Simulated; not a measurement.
# Lu4S8P2, a composed functional: a self-consistent calculation at fixed positions

Program: an electronic-structure code (development build), plane waves with its own PAW datasets. The cell is a known structure type with other elements put in, then strained and with its atoms displaced. It was generated, and needn't be a real material.

## Input

Lengths are in Å, energies in eV and positions fractional. Keys for the starting density, mixing and convergence are left out.

```yaml
crystal:
  lattice:
    - [-0.052818, 5.264133, 5.499899]
    - [5.774386, -0.239092, 5.686172]
    - [5.647466, 5.323487, -0.112172]
  atoms:
    - { symbol: Lu, position: [0.647012, 0.628205, 0.608203] }
    - { symbol: Lu, position: [0.098233, 0.630504, 0.628682] }
    - { symbol: Lu, position: [0.625761, 0.621767, 0.113753] }
    - { symbol: Lu, position: [0.619217, 0.10598, 0.633062] }
    - { symbol: S, position: [0.378202, 0.361316, 0.362369] }
    - { symbol: S, position: [0.381417, 0.875798, 0.873025] }
    - { symbol: S, position: [0.385669, 0.370295, 0.873481] }
    - { symbol: S, position: [0.887496, 0.379542, 0.856805] }
    - { symbol: S, position: [0.881245, 0.379162, 0.360559] }
    - { symbol: S, position: [0.856804, 0.861179, 0.90337] }
    - { symbol: S, position: [0.380288, 0.876273, 0.353622] }
    - { symbol: S, position: [0.846435, 0.888854, 0.365914] }
    - { symbol: P, position: [0.989182, 0.999098, 0.997298] }
    - { symbol: P, position: [0.24165, 0.253787, 0.251242] }
kpoints:
  mp_grid: { grid: [3, 3, 3], shift: [0.5, 0.0, 0.0] }
magnetization:
  spin_polarized: false
scf:
  occupations: { method: fermi_dirac, width: 0.0117 }
  lower_state_search: "off"
hamiltonian:
  pseudopotentials: { kind: paw }
  xc:
    exchange: { pbe: { weight: 1.0, kappa: 0.669, mu: 0.2249 } }
    correlation: pbe
basis:
  ecutwfc: 420
```

## Result

- Free energy: -67679.2759 eV per cell, -4834.2340 eV per atom (its zero depends on the PAW datasets)
- Energy extrapolated to zero smearing: -67679.2742 eV per cell
- Valence electrons: 158
- k-points at the start of the run: 14
- Spin: not polarised

Electrons near each atom are the smooth valence density's integral over a sphere (radii in Å: Lu 1.40, S 1.32, P 1.39). The spheres may overlap, only waves up to 11 Å⁻¹ are summed, and the values aren't ionic charges.

| Atom | Electrons |
|---|---|
| Lu 1 | 22.79 |
| Lu 2 | 22.72 |
| Lu 3 | 22.80 |
| Lu 4 | 22.75 |
| S 5 | 5.35 |
| S 6 | 5.34 |
| S 7 | 5.25 |
| S 8 | 5.35 |
| S 9 | 5.34 |
| S 10 | 5.37 |
| S 11 | 5.25 |
| S 12 | 5.37 |
| P 13 | 4.19 |
| P 14 | 4.29 |

Long-wave Fourier components of the smooth valence density, as its integral over the cell times exp(-iG·r), in electrons:

| h k l | d, Å | Re | Im |
|---|---|---|---|
| 0 1 0 | 6.676 | -25.5 | 30.5 |
| 0 0 1 | 6.479 | -25.8 | 27.2 |
| 1 0 0 | 6.381 | -24.7 | 33.7 |
| 1 1 1 | 6.297 | -21.6 | -32.3 |
| 0 1 1 | 5.735 | -2.53 | -0.02 |
| 1 1 0 | 5.643 | -12.3 | -0.27 |
| 1 0 1 | 5.405 | -5.29 | -0.02 |
| 1 2 1 | 4.046 | 5.84 | -0.60 |
| 0 1 -1 | 4.012 | 5.27 | -3.00 |
| 1 0 -1 | 3.999 | 4.82 | -5.15 |
| 1 -1 0 | 3.997 | 5.33 | -3.97 |
| 1 1 2 | 3.873 | 5.29 | -0.26 |
| 2 1 1 | 3.803 | 5.71 | 3.40 |
| 0 2 1 | 3.495 | 27.9 | 29.3 |

This state isn't known to be the ground state.
